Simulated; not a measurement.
# RuN, r2SCAN +U: a self-consistent calculation at fixed positions

Program: an electronic-structure code (development build), plane waves with its own PAW datasets. The cell is a known structure type with other elements put in, at an estimated volume. It was generated, and needn't be a real material.

## Input

Lengths are in Å, energies in eV and positions fractional. Keys for the starting density, mixing and convergence are left out.

```yaml
crystal:
  lattice:
    - [0.0, 2.13517891, 2.13517891]
    - [2.13517891, 0.0, 2.13517891]
    - [2.13517891, 2.13517891, 0.0]
  symmetry: { detect: false, time_reversal: true }
  atoms:
    - { symbol: Ru, position: [0.0, 0.0, 0.0], spin: 5.0 }
    - { symbol: "N", position: [0.5, 0.5, 0.5] }
kpoints:
  mp_grid: { grid: [7, 7, 7], shift: [0.0, 0.0, 0.0] }
magnetization:
  spin_polarized: true
scf:
  occupations: { method: fermi_dirac }
hamiltonian:
  pseudopotentials: { kind: paw }
  xc: r2scan
  hubbard:
    projectors: all-electron-ortho-atomic
    sites: [{ species: Ru, l: d, u_eff: 2.86 }]
basis:
  ecutwfc: 500
```

## Result

- Free energy: -6271.6752 eV per cell, -3135.8376 eV per atom (its zero depends on the PAW datasets)
- Energy extrapolated to zero smearing: -6271.6618 eV per cell
- Valence electrons: 21
- k-points at the start of the run: 172
- Spin: collinear
- Total spin moment of the cell: about 1.1 μB

Electrons near each atom are the smooth valence density's integral over a sphere (radii in Å: Ru 1.40, N 1.02). The spheres may overlap, only waves up to 11 Å⁻¹ are summed, and the values aren't ionic charges. The spin moments are the program's own, from other spheres that don't overlap.

| Atom | Electrons | Spin moment, μB |
|---|---|---|
| Ru 1 | 15.48 | 0.79 |
| N 2 | 5.05 | 0.12 |

Eigenvalues of the Hubbard occupation matrices (spin up; spin down):

- Ru 1 4d: 0.45 0.45 0.99 0.99 0.99; 0.28 0.41 0.41 0.90 0.90

Long-wave Fourier components of the smooth valence density, as its integral over the cell times exp(-iG·r), in electrons:

| h k l | d, Å | Re | Im |
|---|---|---|---|
| 0 0 1 | 2.466 | 5.10 | 0.00 |
| 0 1 0 | 2.466 | 5.04 | 0.00 |
| 1 0 0 | 2.466 | 5.04 | 0.00 |
| 1 1 1 | 2.466 | 5.04 | 0.00 |
| 0 1 1 | 2.135 | 8.73 | 0.00 |
| 1 0 1 | 2.135 | 8.73 | 0.00 |
| 1 1 0 | 2.135 | 8.73 | 0.00 |
| 0 1 -1 | 1.510 | 4.35 | 0.00 |
| 1 0 -1 | 1.510 | 4.35 | 0.00 |
| 1 1 2 | 1.510 | 4.35 | 0.00 |
| 1 2 1 | 1.510 | 4.16 | 0.00 |
| 1 -1 0 | 1.510 | 4.16 | 0.00 |
| 2 1 1 | 1.510 | 4.16 | 0.00 |
| 0 1 2 | 1.288 | 1.28 | 0.00 |

This state isn't known to be the ground state.
